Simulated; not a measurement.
# Nb2Cr4, r2SCAN: a self-consistent calculation at fixed positions

Program: an electronic-structure code (development build), plane waves with its own PAW datasets. The cell is strained, with displaced atoms. It was generated, and needn't be a real material.

## Input

Lengths are in Å, energies in eV and positions fractional. Keys for the starting density, mixing and convergence are left out.

```yaml
crystal:
  lattice:
    - [0.007504, 3.316295, 3.199502]
    - [3.394363, -0.139461, 3.346467]
    - [3.373141, 3.442038, -0.118239]
  atoms:
    - { symbol: Nb, position: [0.983094, 0.01812, 0.985448] }
    - { symbol: Nb, position: [0.232774, 0.23998, 0.26223] }
    - { symbol: Cr, position: [0.632631, 0.628182, 0.606058] }
    - { symbol: Cr, position: [0.128562, 0.630825, 0.613428] }
    - { symbol: Cr, position: [0.641501, 0.612628, 0.125401] }
    - { symbol: Cr, position: [0.588105, 0.17044, 0.621739] }
kpoints:
  mp_grid: { grid: [5, 5, 5], shift: [0.5, 0.0, 0.5] }
magnetization:
  spin_polarized: false
scf:
  occupations: { method: fermi_dirac, width: 0.0809 }
  lower_state_search: "off"
hamiltonian:
  pseudopotentials: { kind: paw }
  xc: r2scan
basis:
  ecutwfc: 500
```

## Result

- Free energy: -22656.2325 eV per cell, -3776.0387 eV per atom (its zero depends on the PAW datasets)
- Energy extrapolated to zero smearing: -22656.1711 eV per cell
- Valence electrons: 82
- k-points at the start of the run: 63
- Spin: not polarised

Electrons near each atom are the smooth valence density's integral over a sphere (radii in Å: Nb 1.40, Cr 1.40). The spheres may overlap, only waves up to 11 Å⁻¹ are summed, and the values aren't ionic charges.

| Atom | Electrons |
|---|---|
| Nb 1 | 11.54 |
| Nb 2 | 11.58 |
| Cr 3 | 14.29 |
| Cr 4 | 14.33 |
| Cr 5 | 14.20 |
| Cr 6 | 14.28 |

Long-wave Fourier components of the smooth valence density, as its integral over the cell times exp(-iG·r), in electrons:

| h k l | d, Å | Re | Im |
|---|---|---|---|
| 0 1 0 | 4.026 | -8.96 | 3.70 |
| 0 0 1 | 3.993 | -9.11 | 5.88 |
| 1 1 1 | 3.812 | -8.36 | -5.32 |
| 1 0 0 | 3.800 | -6.40 | 6.69 |
| 1 0 1 | 3.441 | 3.73 | 1.58 |
| 0 1 1 | 3.380 | 3.28 | -0.38 |
| 1 1 0 | 3.325 | 0.30 | -1.35 |
| 0 1 -1 | 2.490 | 10.8 | -0.53 |
| 1 -1 0 | 2.416 | 10.9 | -4.37 |
| 1 1 2 | 2.407 | 10.1 | 0.45 |
| 1 2 1 | 2.380 | 10.3 | 3.06 |
| 1 0 -1 | 2.360 | 9.50 | 2.83 |
| 2 1 1 | 2.303 | 9.01 | 2.36 |
| 1 -1 1 | 2.115 | 14.4 | -10.3 |

This state isn't known to be the ground state.
